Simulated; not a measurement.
# GdPbAuCuNiSb2, PBE: a self-consistent calculation at fixed positions

Program: an electronic-structure code (development build), plane waves with its own PAW datasets. The cell is a stack of two films. It was generated, and needn't be a real material.

## Input

Lengths are in Å, energies in eV and positions fractional. Keys for the starting density, mixing and convergence are left out.

```yaml
crystal:
  lattice:
    - [4.854053, -0.025887, -0.035293]
    - [0.035958, -6.781279, -0.009966]
    - [-0.038827, 0.007893, 5.417564]
  atoms:
    - { symbol: Gd, position: [0.827079, 0.824976, 0.203416] }
    - { symbol: Pb, position: [0.850775, 0.311848, 0.2016] }
    - { symbol: Au, position: [0.306145, 0.593705, 0.208123] }
    - { symbol: Cu, position: [0.44305, 0.56449, 0.718438] }
    - { symbol: Ni, position: [0.950151, 0.565557, 0.678797] }
    - { symbol: Sb, position: [0.693525, 0.236993, 0.716678] }
    - { symbol: Sb, position: [0.141587, 0.92702, 0.708218] }
kpoints:
  mp_grid: { grid: [4, 3, 4], shift: [0.5, 0.0, 0.5] }
magnetization:
  spin_polarized: false
scf:
  occupations: { method: fermi_dirac }
  lower_state_search: "off"
hamiltonian:
  pseudopotentials: { kind: paw }
  xc: pbe
basis:
  ecutwfc: 420
```

## Result

- Free energy: -59814.6783 eV per cell, -8544.9540 eV per atom (its zero depends on the PAW datasets)
- Energy extrapolated to zero smearing: -59814.2026 eV per cell
- Valence electrons: 118
- k-points at the start of the run: 24
- Spin: not polarised

Electrons near each atom are the smooth valence density's integral over a sphere (radii in Å: Gd 1.40, Pb 1.40, Au 1.40, Cu 1.40, Ni 1.38, Sb 1.40). The spheres may overlap, only waves up to 11 Å⁻¹ are summed, and the values aren't ionic charges.

| Atom | Electrons |
|---|---|
| Gd 1 | 15.85 |
| Pb 2 | 12.09 |
| Au 3 | 17.83 |
| Cu 4 | 18.51 |
| Ni 5 | 17.53 |
| Sb 6 | 13.20 |
| Sb 7 | 13.08 |

Long-wave Fourier components of the smooth valence density, as its integral over the cell times exp(-iG·r), in electrons:

| h k l | d, Å | Re | Im |
|---|---|---|---|
| 0 1 0 | 6.781 | -30.7 | 18.9 |
| 0 0 1 | 5.417 | -4.49 | 15.5 |
| 1 0 0 | 4.854 | 10.3 | 7.26 |
| 0 1 -1 | 4.238 | -0.91 | 7.22 |
| 0 1 1 | 4.227 | 8.38 | -7.49 |
| 1 1 0 | 3.967 | 29.6 | 11.5 |
| 1 -1 0 | 3.927 | -7.31 | 3.49 |
| 1 0 -1 | 3.641 | -6.51 | 6.06 |
| 1 0 1 | 3.589 | 2.22 | -3.82 |
| 0 2 0 | 3.390 | 8.76 | -12.3 |
| 1 1 -1 | 3.221 | -7.43 | -8.76 |
| 1 -1 -1 | 3.195 | -18.9 | 14.6 |
| 1 1 1 | 3.180 | 9.70 | 13.1 |
| 1 -1 1 | 3.164 | 26.4 | 2.45 |

This state isn't known to be the ground state.
